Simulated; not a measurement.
# CsF3Pb, r2SCAN: a self-consistent calculation at fixed positions

Program: an electronic-structure code (development build), plane waves with its own PAW datasets. The cell matches entry 1525673 of the Crystallography Open Database, at 1.018 times its volume per atom.

## Input

Lengths are in Å, energies in eV and positions fractional. Keys for the starting density, mixing and convergence are left out.

```yaml
crystal:
  lattice:
    - [4.80414, 0.0, 0.0]
    - [0.0, 4.80414, 0.0]
    - [0.0, 0.0, 4.80414]
  atoms:
    - { symbol: Cs, position: [0.5, 0.5, 0.5] }
    - { symbol: F, position: [0.5, 0.0, 0.0] }
    - { symbol: F, position: [0.0, 0.5, 0.0] }
    - { symbol: F, position: [0.0, 0.0, 0.5] }
    - { symbol: Pb, position: [0.0, 0.0, 0.0] }
kpoints:
  mp_grid: { grid: [4, 4, 4], shift: [0.0, 0.0, 0.0] }
magnetization:
  spin_polarized: false
scf:
  occupations: { method: fermi_dirac }
  lower_state_search: "off"
hamiltonian:
  pseudopotentials: { kind: paw }
  xc: r2scan
basis:
  ecutwfc: 500
```

## Result

- Free energy: -20040.8172 eV per cell, -4008.1634 eV per atom (its zero depends on the PAW datasets)
- Energy extrapolated to zero smearing: -20040.8172 eV per cell
- Valence electrons: 44
- k-points at the start of the run: 10
- Spin: not polarised

Electrons near each atom are the smooth valence density's integral over a sphere (radii in Å: Cs 1.40, F 0.96, Pb 1.40). The spheres may overlap, only waves up to 11 Å⁻¹ are summed, and the values aren't ionic charges.

| Atom | Electrons |
|---|---|
| Cs 1 | 6.67 |
| F 2 | 6.70 |
| F 3 | 6.70 |
| F 4 | 6.70 |
| Pb 5 | 11.83 |

Long-wave Fourier components of the smooth valence density, as its integral over the cell times exp(-iG·r), in electrons:

| h k l | d, Å | Re | Im |
|---|---|---|---|
| 0 0 1 | 4.804 | 11.4 | 0.00 |
| 0 1 0 | 4.804 | 11.4 | 0.00 |
| 1 0 0 | 4.804 | 11.4 | 0.00 |
| 0 1 1 | 3.397 | 6.18 | 0.00 |
| 0 1 -1 | 3.397 | 6.18 | 0.00 |
| 1 0 1 | 3.397 | 6.18 | 0.00 |
| 1 0 -1 | 3.397 | 6.18 | 0.00 |
| 1 1 0 | 3.397 | 6.18 | 0.00 |
| 1 -1 0 | 3.397 | 6.18 | 0.00 |
| 1 1 1 | 2.774 | -11.5 | 0.00 |
| 1 1 -1 | 2.774 | -11.5 | 0.00 |
| 1 -1 1 | 2.774 | -11.5 | 0.00 |
| 1 -1 -1 | 2.774 | -11.5 | 0.00 |
| 0 0 2 | 2.402 | 21.8 | 0.00 |

This state isn't known to be the ground state.
